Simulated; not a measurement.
# Si2LuRh2, a composed functional: a self-consistent calculation at fixed positions

Program: an electronic-structure code (development build), plane waves with its own PAW datasets. The cell matches entry 1521572 of the Crystallography Open Database, at 0.998 times its volume per atom.

## Input

Lengths are in Å, energies in eV and positions fractional. Keys for the starting density, mixing and convergence are left out.

```yaml
crystal:
  lattice:
    - [0.0, 4.002274, 0.0]
    - [4.002274, 0.0, 0.0]
    - [2.001137, 2.001137, -4.911654]
  atoms:
    - { symbol: Si, position: [0.362, 0.362, 0.276] }
    - { symbol: Si, position: [0.638, 0.638, 0.724] }
    - { symbol: Lu, position: [0.0, 0.0, 0.0] }
    - { symbol: Rh, position: [0.75, 0.25, 0.5] }
    - { symbol: Rh, position: [0.25, 0.75, 0.5] }
kpoints:
  mp_grid: { grid: [3, 3, 2], shift: [0, 0, 0] }
magnetization:
  spin_polarized: false
scf:
  occupations: { method: fermi_dirac, width: 0.0908 }
hamiltonian:
  pseudopotentials: { kind: paw }
  xc: { exchange: pbesol, correlation: pbesol, exx: { coeff: 0.247 } }
basis:
  ecutwfc: 420
```

## Result

The hybrid ran on the mesh above. Its free energy and density were then corrected to a 5×5×4 mesh, by adding the change that a PBEsol run showed between the two meshes.

- Free energy: -28616.8053 eV per cell, -5723.3611 eV per atom (its zero depends on the PAW datasets)
- Valence electrons: 67
- k-points at the start of the run: 8
- Spin: not polarised

Electrons near each atom are the smooth valence density's integral over a sphere (radii in Å: Si 1.40, Lu 1.40, Rh 1.40). The spheres may overlap, only waves up to 11 Å⁻¹ are summed, and the values aren't ionic charges.

| Atom | Electrons |
|---|---|
| Si 1 | 4.17 |
| Si 2 | 4.17 |
| Lu 3 | 22.77 |
| Rh 4 | 16.90 |
| Rh 5 | 16.90 |

Long-wave Fourier components of the smooth valence density, as its integral over the cell times exp(-iG·r), in electrons:

| h k l | d, Å | Re | Im |
|---|---|---|---|
| 0 0 1 | 4.912 | -7.97 | 0.00 |
| 0 1 0 | 3.707 | 16.9 | 0.00 |
| 0 1 1 | 3.707 | 16.9 | 0.00 |
| 1 0 0 | 3.707 | 16.9 | 0.00 |
| 1 0 1 | 3.707 | 16.9 | 0.00 |
| 1 1 1 | 2.830 | -2.16 | 0.00 |
| 1 -1 0 | 2.830 | -2.16 | 0.00 |
| 0 1 2 | 2.534 | 16.3 | 0.00 |
| 0 1 -1 | 2.534 | 16.3 | 0.00 |
| 1 0 2 | 2.534 | 16.3 | 0.00 |
| 1 0 -1 | 2.534 | 16.3 | 0.00 |
| 0 0 2 | 2.456 | 31.4 | 0.00 |
| 1 1 0 | 2.452 | 32.3 | 0.00 |
| 1 1 2 | 2.452 | 32.3 | 0.00 |

This state isn't known to be the ground state.
